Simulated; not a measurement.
# NiAgO2, r2SCAN +U: a self-consistent calculation at fixed positions

Program: an electronic-structure code (development build), plane waves with its own PAW datasets. The cell is strained, with displaced atoms. It was generated, and needn't be a real material.

## Input

Lengths are in Å, energies in eV and positions fractional. Keys for the starting density, mixing and convergence are left out.

```yaml
crystal:
  lattice:
    - [2.775301, 0.200718, 0.043712]
    - [-1.213823, 2.446618, -0.071255]
    - [-0.024811, -1.816824, 6.123675]
  atoms:
    - { symbol: Ni, position: [0.497833, 0.97453, 0.492181] }
    - { symbol: Ag, position: [0.961679, 0.995885, 0.012859] }
    - { symbol: O, position: [0.134962, 0.199644, 0.361096] }
    - { symbol: O, position: [0.86848, 0.781869, 0.650533] }
kpoints:
  mp_grid: { grid: [7, 7, 3], shift: [0.0, 0.0, 0.0] }
magnetization:
  spin_polarized: true
scf:
  occupations: { method: fermi_dirac }
hamiltonian:
  pseudopotentials: { kind: paw }
  xc: r2scan
  hubbard:
    projectors: all-electron-ortho-atomic
    sites:
      - { species: Ni, l: d, u_eff: 1.31 }
      - { species: O, l: p, u_eff: 1.46 }
basis:
  ecutwfc: 500
```

## Result

- Free energy: -14581.9226 eV per cell, -3645.4807 eV per atom (its zero depends on the PAW datasets)
- Energy extrapolated to zero smearing: -14581.9183 eV per cell
- Valence electrons: 49
- k-points at the start of the run: 74
- Spin: collinear
- Total spin moment of the cell: about 1.0 μB

Electrons near each atom are the smooth valence density's integral over a sphere (radii in Å: Ni 1.38, Ag 1.40, O 0.95). The spheres may overlap, only waves up to 11 Å⁻¹ are summed, and the values aren't ionic charges. The spin moments are the program's own, from other spheres that don't overlap.

| Atom | Electrons | Spin moment, μB |
|---|---|---|
| Ni 1 | 19.45 | 0.81 |
| Ag 2 | 18.11 | 0.00 |
| O 3 | 5.88 | 0.06 |
| O 4 | 5.78 | 0.05 |

Long-wave Fourier components of the smooth valence density, as its integral over the cell times exp(-iG·r), in electrons:

| h k l | d, Å | Re | Im |
|---|---|---|---|
| 0 0 1 | 6.085 | -6.48 | -1.90 |
| 0 0 2 | 3.042 | 23.8 | -0.59 |
| 1 0 0 | 2.554 | 3.70 | 2.39 |
| 0 1 -1 | 2.517 | 3.39 | 0.27 |
| 1 0 -1 | 2.471 | 23.6 | 3.00 |
| 0 1 0 | 2.409 | 24.1 | 2.26 |
| 1 -1 0 | 2.256 | 4.44 | 3.32 |
| 1 0 1 | 2.253 | 14.0 | 2.60 |
| 0 1 -2 | 2.251 | 14.0 | 1.60 |
| 1 -1 1 | 2.244 | 19.6 | 0.30 |
| 1 0 -2 | 2.094 | -8.21 | 4.07 |
| 0 1 1 | 2.037 | -7.44 | -2.80 |
| 0 0 3 | 2.028 | 3.67 | -4.29 |
| 1 -1 -1 | 2.006 | 12.8 | 0.61 |

This state isn't known to be the ground state.
